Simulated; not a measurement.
# FeCl2S2H4, r2SCAN: a self-consistent calculation at fixed positions

Program: an electronic-structure code (development build), plane waves with its own PAW datasets. The cell is a known structure type with other elements put in, at an estimated volume. It was generated, and needn't be a real material.

## Input

Lengths are in Å, energies in eV and positions fractional. Keys for the starting density, mixing and convergence are left out.

```yaml
crystal:
  lattice:
    - [3.961573, 4.60415, 0.0]
    - [3.961573, -4.60415, 0.0]
    - [0.557453, 0.0, -3.878087]
  atoms:
    - { symbol: Fe, position: [0.0, 0.0, 0.0] }
    - { symbol: Cl, position: [0.23866, 0.23866, 0.44156] }
    - { symbol: Cl, position: [0.76134, 0.76134, 0.55844] }
    - { symbol: S, position: [0.24273, 0.75727, 0.0] }
    - { symbol: S, position: [0.75727, 0.24273, 0.0] }
    - { symbol: H, position: [0.4224, 0.7704, 0.901] }
    - { symbol: H, position: [0.2296, 0.5776, 0.099] }
    - { symbol: H, position: [0.5776, 0.2296, 0.099] }
    - { symbol: H, position: [0.7704, 0.4224, 0.901] }
kpoints:
  mp_grid: { grid: [3, 3, 5], shift: [0.5, 0.5, 0.0] }
magnetization:
  spin_polarized: false
scf:
  occupations: { method: fermi_dirac, width: 0.0304 }
  lower_state_search: "off"
hamiltonian:
  pseudopotentials: { kind: paw }
  xc: r2scan
basis:
  ecutwfc: 500
```

## Result

- Free energy: -8525.1399 eV per cell, -947.2378 eV per atom (its zero depends on the PAW datasets)
- Energy extrapolated to zero smearing: -8525.1399 eV per cell
- Valence electrons: 46
- k-points at the start of the run: 16
- Spin: not polarised

Electrons near each atom are the smooth valence density's integral over a sphere (radii in Å: Fe 1.40, Cl 1.28, S 1.32, H 0.66). The spheres may overlap, only waves up to 11 Å⁻¹ are summed, and the values aren't ionic charges.

| Atom | Electrons |
|---|---|
| Fe 1 | 15.30 |
| Cl 2 | 6.16 |
| Cl 3 | 6.16 |
| S 4 | 6.24 |
| S 5 | 6.24 |
| H 6 | 1.04 |
| H 7 | 1.04 |
| H 8 | 1.04 |
| H 9 | 1.04 |

Long-wave Fourier components of the smooth valence density, as its integral over the cell times exp(-iG·r), in electrons:

| h k l | d, Å | Re | Im |
|---|---|---|---|
| 0 1 0 | 5.971 | 14.4 | 0.00 |
| 1 0 0 | 5.971 | 14.4 | 0.00 |
| 1 -1 0 | 4.604 | 13.7 | 0.00 |
| 1 1 0 | 3.921 | 12.1 | 0.00 |
| 0 0 1 | 3.878 | 13.4 | 0.00 |
| 0 1 1 | 3.426 | 7.66 | 0.00 |
| 1 0 1 | 3.426 | 7.66 | 0.00 |
| 0 1 -1 | 3.102 | 13.6 | 0.00 |
| 1 0 -1 | 3.102 | 13.6 | 0.00 |
| 0 2 0 | 2.985 | -1.47 | 0.00 |
| 2 0 0 | 2.985 | -1.47 | 0.00 |
| 1 1 1 | 2.977 | 24.4 | 0.00 |
| 1 -1 1 | 2.966 | -1.42 | 0.00 |
| 1 -1 -1 | 2.966 | -1.42 | 0.00 |

This state isn't known to be the ground state.
